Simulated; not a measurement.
# Y2Cl2Mo2O8, r2SCAN: a self-consistent calculation at fixed positions

Program: an electronic-structure code (development build), plane waves with its own PAW datasets. The cell matches entry 4304780 of the Crystallography Open Database, at 1.050 times its volume per atom.

## Input

Lengths are in Å, energies in eV and positions fractional. Keys for the starting density, mixing and convergence are left out.

```yaml
crystal:
  lattice:
    - [5.17796, 3.66195, 0.0]
    - [5.17796, -3.66195, 0.0]
    - [2.039944, 0.0, -6.618594]
  atoms:
    - { symbol: "Y", position: [0.22105, 0.22105, 0.88962] }
    - { symbol: "Y", position: [0.77895, 0.77895, 0.11038] }
    - { symbol: Cl, position: [0.00979, 0.00979, 0.23778] }
    - { symbol: Cl, position: [0.99021, 0.99021, 0.76222] }
    - { symbol: Mo, position: [0.36315, 0.36315, 0.2692] }
    - { symbol: Mo, position: [0.63685, 0.63685, 0.7308] }
    - { symbol: O, position: [0.2958, 0.2958, 0.5338] }
    - { symbol: O, position: [0.7042, 0.7042, 0.4662] }
    - { symbol: O, position: [0.4583, 0.4583, 0.797] }
    - { symbol: O, position: [0.5417, 0.5417, 0.203] }
    - { symbol: O, position: [0.50958, 0.88778, 0.8468] }
    - { symbol: O, position: [0.11222, 0.49042, 0.1532] }
    - { symbol: O, position: [0.49042, 0.11222, 0.1532] }
    - { symbol: O, position: [0.88778, 0.50958, 0.8468] }
kpoints:
  mp_grid: { grid: [3, 3, 3], shift: [0.0, 0.0, 0.0] }
magnetization:
  spin_polarized: false
scf:
  occupations: { method: fermi_dirac }
  lower_state_search: "off"
hamiltonian:
  pseudopotentials: { kind: paw }
  xc: r2scan
basis:
  ecutwfc: 500
```

## Result

- Free energy: -24387.7815 eV per cell, -1741.9844 eV per atom (its zero depends on the PAW datasets)
- Energy extrapolated to zero smearing: -24387.7815 eV per cell
- Valence electrons: 112
- k-points at the start of the run: 10
- Spin: not polarised

Electrons near each atom are the smooth valence density's integral over a sphere (radii in Å: Y 1.40, Cl 1.28, Mo 1.40, O 0.95). The spheres may overlap, only waves up to 11 Å⁻¹ are summed, and the values aren't ionic charges.

| Atom | Electrons |
|---|---|
| Y 1 | 8.71 |
| Y 2 | 8.71 |
| Cl 3 | 6.26 |
| Cl 4 | 6.26 |
| Mo 5 | 14.14 |
| Mo 6 | 14.14 |
| O 7 | 5.76 |
| O 8 | 5.76 |
| O 9 | 5.76 |
| O 10 | 5.76 |
| O 11 | 5.77 |
| O 12 | 5.77 |
| O 13 | 5.77 |
| O 14 | 5.77 |

Long-wave Fourier components of the smooth valence density, as its integral over the cell times exp(-iG·r), in electrons:

| h k l | d, Å | Re | Im |
|---|---|---|---|
| 0 0 1 | 6.619 | 17.0 | 0.00 |
| 1 0 0 | 5.887 | -16.6 | 0.00 |
| 0 1 0 | 5.887 | -16.6 | 0.00 |
| 1 1 0 | 4.948 | -23.7 | 0.00 |
| 0 1 1 | 4.840 | -5.10 | 0.00 |
| 1 0 1 | 4.840 | -5.10 | 0.00 |
| 1 1 1 | 4.679 | 18.6 | 0.00 |
| 1 0 -1 | 4.060 | 10.4 | 0.00 |
| 0 1 -1 | 4.060 | 10.4 | 0.00 |
| 1 -1 0 | 3.662 | 44.7 | 0.00 |
| 1 1 -1 | 3.499 | -28.3 | 0.00 |
| 0 0 2 | 3.309 | -27.4 | 0.00 |
| 1 1 2 | 3.224 | -5.75 | 0.00 |
| 1 -1 1 | 3.204 | -6.88 | 0.00 |

This state isn't known to be the ground state.
